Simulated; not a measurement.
# TaB2Yb2, PBE: a self-consistent calculation at fixed positions

Program: an electronic-structure code (development build), plane waves with its own PAW datasets. The cell is a known structure type with other elements put in, then strained and with its atoms displaced. It was generated, and needn't be a real material.

## Input

Lengths are in Å, energies in eV and positions fractional. Keys for the starting density, mixing and convergence are left out.

```yaml
crystal:
  lattice:
    - [3.551931, -0.073849, 0.070085]
    - [1.915503, -6.086301, 0.189165]
    - [-0.068934, 0.080229, -3.345695]
  atoms:
    - { symbol: Ta, position: [0.00068, 0.983468, 0.016149] }
    - { symbol: B, position: [0.243036, 0.55981, 0.003007] }
    - { symbol: B, position: [0.765027, 0.441165, 0.99045] }
    - { symbol: Yb, position: [0.335992, 0.285732, 0.479716] }
    - { symbol: Yb, position: [0.666603, 0.718661, 0.506128] }
kpoints:
  mp_grid: { grid: [5, 3, 5], shift: [0.0, 0.0, 0.0] }
magnetization:
  spin_polarized: false
scf:
  occupations: { method: tetrahedron }
  lower_state_search: "off"
hamiltonian:
  pseudopotentials: { kind: paw }
  xc: pbe
basis:
  ecutwfc: 420
```

## Result

- Free energy: -37831.6994 eV per cell, -7566.3399 eV per atom (its zero depends on the PAW datasets)
- Valence electrons: 67
- k-points at the start of the run: 38
- Spin: not polarised

Electrons near each atom are the smooth valence density's integral over a sphere (radii in Å: Ta 1.40, B 1.15, Yb 1.40). The spheres may overlap, only waves up to 11 Å⁻¹ are summed, and the values aren't ionic charges.

| Atom | Electrons |
|---|---|
| Ta 1 | 11.22 |
| B 2 | 3.04 |
| B 3 | 2.99 |
| Yb 4 | 22.49 |
| Yb 5 | 22.56 |

Long-wave Fourier components of the smooth valence density, as its integral over the cell times exp(-iG·r), in electrons:

| h k l | d, Å | Re | Im |
|---|---|---|---|
| 0 1 0 | 6.040 | -2.95 | 1.27 |
| 1 1 0 | 3.443 | -17.5 | 1.30 |
| 1 0 0 | 3.365 | -10.1 | 0.10 |
| 0 0 1 | 3.341 | -24.2 | -2.23 |
| 0 2 0 | 3.020 | -21.5 | 2.20 |
| 0 1 -1 | 2.985 | 13.2 | 0.85 |
| 0 1 1 | 2.865 | 7.84 | 0.12 |
| 1 2 0 | 2.720 | 29.1 | 0.33 |
| 1 -1 0 | 2.607 | 32.8 | -0.41 |
| 1 1 -1 | 2.462 | 24.7 | -0.30 |
| 1 0 -1 | 2.399 | 21.1 | -0.41 |
| 1 0 1 | 2.344 | 16.5 | -0.06 |
| 1 1 1 | 2.338 | 26.8 | 0.49 |
| 0 2 -1 | 2.296 | 29.0 | -0.37 |

This state isn't known to be the ground state.
